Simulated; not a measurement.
# P4S8Ga, r2SCAN: a self-consistent calculation at fixed positions

Program: an electronic-structure code (development build), plane waves with its own PAW datasets. The cell is a known structure type with other elements put in, then strained and with its atoms displaced. It was generated, and needn't be a real material.

## Input

Lengths are in Å, energies in eV and positions fractional. Keys for the starting density, mixing and convergence are left out.

```yaml
crystal:
  lattice:
    - [0.019615, 4.962292, 4.949641]
    - [4.975572, 0.004271, 4.964985]
    - [4.992218, 4.994282, -0.012376]
  atoms:
    - { symbol: P, position: [0.354765, 0.395036, 0.417394] }
    - { symbol: P, position: [0.80717, 0.423403, 0.383724] }
    - { symbol: P, position: [0.413306, 0.384185, 0.788608] }
    - { symbol: P, position: [0.396243, 0.794705, 0.405116] }
    - { symbol: S, position: [0.626342, 0.622639, 0.667355] }
    - { symbol: S, position: [0.12908, 0.625542, 0.623172] }
    - { symbol: S, position: [0.616987, 0.604853, 0.110748] }
    - { symbol: S, position: [0.605735, 0.07026, 0.668403] }
    - { symbol: S, position: [0.103559, 0.147418, 0.174688] }
    - { symbol: S, position: [0.568646, 0.101585, 0.182187] }
    - { symbol: S, position: [0.132876, 0.111323, 0.60366] }
    - { symbol: S, position: [0.163169, 0.594838, 0.129601] }
    - { symbol: Ga, position: [0.02268, 0.976762, 0.024975] }
kpoints:
  mp_grid: { grid: [3, 3, 3], shift: [0.0, 0.0, 0.0] }
magnetization:
  spin_polarized: false
scf:
  occupations: { method: fermi_dirac }
  lower_state_search: "off"
hamiltonian:
  pseudopotentials: { kind: paw }
  xc: r2scan
basis:
  ecutwfc: 500
```

## Result

- Free energy: -14069.7442 eV per cell, -1082.2880 eV per atom (its zero depends on the PAW datasets)
- Energy extrapolated to zero smearing: -14069.6745 eV per cell
- Valence electrons: 81
- k-points at the start of the run: 14
- Spin: not polarised

Electrons near each atom are the smooth valence density's integral over a sphere (radii in Å: P 1.39, S 1.32, Ga 1.40). The spheres may overlap, only waves up to 11 Å⁻¹ are summed, and the values aren't ionic charges.

| Atom | Electrons |
|---|---|
| P 1 | 4.54 |
| P 2 | 4.25 |
| P 3 | 4.49 |
| P 4 | 4.53 |
| S 5 | 5.21 |
| S 6 | 5.54 |
| S 7 | 5.25 |
| S 8 | 5.17 |
| S 9 | 5.28 |
| S 10 | 5.22 |
| S 11 | 5.23 |
| S 12 | 5.35 |
| Ga 13 | 12.11 |

Long-wave Fourier components of the smooth valence density, as its integral over the cell times exp(-iG·r), in electrons:

| h k l | d, Å | Re | Im |
|---|---|---|---|
| 0 0 1 | 5.764 | 2.52 | -5.24 |
| 1 1 1 | 5.745 | 4.97 | 1.23 |
| 0 1 0 | 5.738 | 3.87 | -0.84 |
| 1 0 0 | 5.715 | 2.13 | -7.57 |
| 1 0 1 | 4.976 | 9.50 | -2.77 |
| 0 1 1 | 4.974 | 9.13 | 0.35 |
| 1 1 0 | 4.963 | 10.8 | -0.75 |
| 1 1 2 | 3.531 | 11.3 | -3.27 |
| 0 1 -1 | 3.524 | 10.0 | 2.93 |
| 1 2 1 | 3.514 | 10.5 | 2.40 |
| 1 0 -1 | 3.512 | 10.4 | 3.07 |
| 1 -1 0 | 3.505 | 10.3 | -1.14 |
| 2 1 1 | 3.504 | 9.52 | -2.07 |
| 1 0 2 | 3.010 | 9.91 | -7.50 |

This state isn't known to be the ground state.
